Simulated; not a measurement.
# K2Sn2Sb2, LDA with spin-orbit coupling: a self-consistent calculation at fixed positions

Program: an electronic-structure code (development build), plane waves with its own PAW datasets. The cell is a known structure type with other elements put in, at an estimated volume, with no exact symmetry. It was generated, and needn't be a real material.

## Input

Lengths are in Å, energies in eV and positions fractional. Keys for the starting density, mixing and convergence are left out.

```yaml
crystal:
  lattice:
    - [2.09887795, 3.71041519, -0.02554276]
    - [-2.16304833, 3.74746373, -0.00816775]
    - [-0.0524878, -0.05879499, 12.94911961]
  atoms:
    - { symbol: K, position: [0.23161, 0.456765, 0.712289] }
    - { symbol: K, position: [0.647658, 0.678061, 0.210751] }
    - { symbol: Sn, position: [0.072626, 0.974815, 0.005095] }
    - { symbol: Sn, position: [0.023702, 0.991674, 0.503391] }
    - { symbol: Sb, position: [0.363743, 0.302556, 0.380945] }
    - { symbol: Sb, position: [0.659676, 0.706254, 0.893637] }
kpoints:
  mp_grid: { grid: [5, 5, 2], shift: [0.5, 0.5, 0.0] }
magnetization:
  noncollinear: true
  spin_orbit: true
scf:
  occupations: { method: fermi_dirac, width: 0.0106 }
hamiltonian:
  pseudopotentials: { kind: paw_fr }
  xc: lda
basis:
  ecutwfc: 420
```

## Result

- Free energy: -27433.6438 eV per cell, -4572.2740 eV per atom (its zero depends on the PAW datasets)
- Energy extrapolated to zero smearing: -27433.6438 eV per cell
- Valence electrons: 76
- k-points at the start of the run: 26
- Spin: spinor wavefunctions, with every site's spin moment under 0.01 μB

Electrons near each atom are the smooth valence density's integral over a sphere (radii in Å: K 1.40, Sn 1.40, Sb 1.40). The spheres may overlap, only waves up to 11 Å⁻¹ are summed, and the values aren't ionic charges.

| Atom | Electrons |
|---|---|
| K 1 | 7.86 |
| K 2 | 7.87 |
| Sn 3 | 12.31 |
| Sn 4 | 12.22 |
| Sb 5 | 13.17 |
| Sb 6 | 13.24 |

Long-wave Fourier components of the smooth valence density, as its integral over the cell times exp(-iG·r), in electrons:

| h k l | d, Å | Re | Im |
|---|---|---|---|
| 0 0 1 | 12.948 | 0.82 | -1.02 |
| 0 0 2 | 6.474 | 14.9 | 17.6 |
| 0 0 3 | 4.316 | 2.09 | 0.95 |
| 1 1 0 | 3.728 | 1.62 | -2.31 |
| 0 1 0 | 3.728 | 4.59 | 5.95 |
| 1 0 0 | 3.672 | 2.82 | -5.82 |
| 1 1 -1 | 3.592 | -2.54 | -16.5 |
| 0 1 1 | 3.585 | -5.23 | 14.8 |
| 0 1 -1 | 3.580 | 6.91 | 19.9 |
| 1 1 1 | 3.574 | -1.62 | -17.2 |
| 1 0 -1 | 3.544 | -0.62 | 7.05 |
| 1 0 1 | 3.522 | -1.85 | 17.1 |
| 1 1 -2 | 3.244 | 20.6 | 5.17 |
| 0 0 4 | 3.237 | 5.46 | 12.4 |

This state isn't known to be the ground state.
